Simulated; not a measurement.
# CaSe, PBE: a self-consistent calculation at fixed positions

Program: an electronic-structure code (development build), plane waves with its own PAW datasets. The cell is a crystal's, with a point defect. It was generated, and needn't be a real material.

## Input

Lengths are in Å, energies in eV and positions fractional. Keys for the starting density, mixing and convergence are left out.

```yaml
crystal:
  lattice:
    - [-0.127615, 3.093985, 3.157379]
    - [2.943043, -0.000494, 3.030259]
    - [3.031776, 3.055597, -0.089227]
  atoms:
    - { symbol: Ca, position: [0.958169, 0.025071, 0.011759] }
    - { symbol: Se, position: [0.522546, 0.497695, 0.47815] }
kpoints:
  mp_grid: { grid: [5, 5, 5], shift: [0.5, 0.5, 0.0] }
magnetization:
  spin_polarized: false
scf:
  occupations: { method: fermi_dirac }
  lower_state_search: "off"
hamiltonian:
  pseudopotentials: { kind: paw }
  xc: pbe
basis:
  ecutwfc: 420
```

## Result

- Free energy: -7289.8402 eV per cell, -3644.9201 eV per atom (its zero depends on the PAW datasets)
- Energy extrapolated to zero smearing: -7289.8402 eV per cell
- Valence electrons: 26
- k-points at the start of the run: 63
- Spin: not polarised

Electrons near each atom are the smooth valence density's integral over a sphere (radii in Å: Ca 1.40, Se 1.40). The spheres may overlap, only waves up to 11 Å⁻¹ are summed, and the values aren't ionic charges.

| Atom | Electrons |
|---|---|
| Ca 1 | 8.35 |
| Se 2 | 15.06 |

Long-wave Fourier components of the smooth valence density, as its integral over the cell times exp(-iG·r), in electrons:

| h k l | d, Å | Re | Im |
|---|---|---|---|
| 1 0 0 | 3.677 | -5.98 | 3.46 |
| 0 0 1 | 3.616 | -5.74 | -2.17 |
| 0 1 0 | 3.482 | -5.80 | -1.17 |
| 1 1 1 | 3.480 | -5.73 | 0.08 |
| 1 1 0 | 3.132 | 16.9 | -0.82 |
| 1 0 1 | 3.075 | 16.7 | 1.02 |
| 0 1 1 | 3.046 | 16.4 | 0.39 |
| 1 0 -1 | 2.264 | 12.4 | -1.00 |
| 2 1 1 | 2.207 | 12.4 | 0.08 |
| 0 1 -1 | 2.182 | 12.4 | -1.37 |
| 1 -1 0 | 2.177 | 12.0 | 0.34 |
| 1 1 2 | 2.151 | 12.2 | 1.05 |
| 1 2 1 | 2.111 | 12.0 | -0.28 |
| 2 1 0 | 1.927 | -3.95 | 3.21 |

This state isn't known to be the ground state.
